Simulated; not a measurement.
# Si3N6NaSr4, r2SCAN: a self-consistent calculation at fixed positions

Program: an electronic-structure code (development build), plane waves with its own PAW datasets. The cell is a known structure type with other elements put in, at an estimated volume. It was generated, and needn't be a real material.

## Input

Lengths are in Å, energies in eV and positions fractional. Keys for the starting density, mixing and convergence are left out.

```yaml
crystal:
  lattice:
    - [-3.918469, 3.918469, 3.918469]
    - [3.918469, -3.918469, 3.918469]
    - [3.918469, 3.918469, -3.918469]
  atoms:
    - { symbol: Si, position: [0.0, 0.5, 0.5] }
    - { symbol: Si, position: [0.5, 0.0, 0.5] }
    - { symbol: Si, position: [0.5, 0.5, 0.0] }
    - { symbol: "N", position: [0.0, 0.325, 0.325] }
    - { symbol: "N", position: [0.325, 0.0, 0.325] }
    - { symbol: "N", position: [0.0, 0.675, 0.675] }
    - { symbol: "N", position: [0.675, 0.0, 0.675] }
    - { symbol: "N", position: [0.325, 0.325, 0.0] }
    - { symbol: "N", position: [0.675, 0.675, 0.0] }
    - { symbol: Na, position: [0.0, 0.0, 0.0] }
    - { symbol: Sr, position: [0.5, 0.5, 0.5] }
    - { symbol: Sr, position: [0.5, 0.0, 0.0] }
    - { symbol: Sr, position: [0.0, 0.0, 0.5] }
    - { symbol: Sr, position: [0.0, 0.5, 0.0] }
kpoints:
  mp_grid: { grid: [3, 3, 3], shift: [0.5, 0.5, 0.5] }
magnetization:
  spin_polarized: false
scf:
  occupations: { method: fermi_dirac, width: 0.057 }
  lower_state_search: "off"
hamiltonian:
  pseudopotentials: { kind: paw }
  xc: r2scan
basis:
  ecutwfc: 500
```

## Result

- Free energy: -19932.7544 eV per cell, -1423.7682 eV per atom (its zero depends on the PAW datasets)
- Energy extrapolated to zero smearing: -19932.7301 eV per cell
- Valence electrons: 91
- k-points at the start of the run: 4
- Spin: not polarised

Electrons near each atom are the smooth valence density's integral over a sphere (radii in Å: Si 1.40, N 1.02, Na 1.40, Sr 1.40). The spheres may overlap, only waves up to 11 Å⁻¹ are summed, and the values aren't ionic charges.

| Atom | Electrons |
|---|---|
| Si 1 | 7.14 |
| Si 2 | 7.14 |
| Si 3 | 7.14 |
| N 4 | 5.25 |
| N 5 | 5.25 |
| N 6 | 5.25 |
| N 7 | 5.25 |
| N 8 | 5.25 |
| N 9 | 5.25 |
| Na 10 | 8.40 |
| Sr 11 | 8.01 |
| Sr 12 | 8.01 |
| Sr 13 | 8.01 |
| Sr 14 | 8.01 |

Long-wave Fourier components of the smooth valence density, as its integral over the cell times exp(-iG·r), in electrons:

| h k l | d, Å | Re | Im |
|---|---|---|---|
| 0 0 1 | 5.542 | 6.20 | 0.00 |
| 0 1 0 | 5.542 | 6.20 | 0.00 |
| 0 1 -1 | 5.542 | 6.20 | 0.00 |
| 1 0 0 | 5.542 | 6.20 | 0.00 |
| 1 0 -1 | 5.542 | 6.20 | 0.00 |
| 1 -1 0 | 5.542 | 6.20 | 0.00 |
| 1 1 -1 | 3.918 | 0.73 | 0.00 |
| 1 -1 1 | 3.918 | 0.73 | 0.00 |
| 1 -1 -1 | 3.918 | 0.73 | 0.00 |
| 0 1 1 | 3.199 | -5.69 | 0.00 |
| 0 1 -2 | 3.199 | -5.69 | 0.00 |
| 0 2 -1 | 3.199 | -5.69 | 0.00 |
| 1 0 1 | 3.199 | -5.69 | 0.00 |
| 1 0 -2 | 3.199 | -5.69 | 0.00 |

This state isn't known to be the ground state.
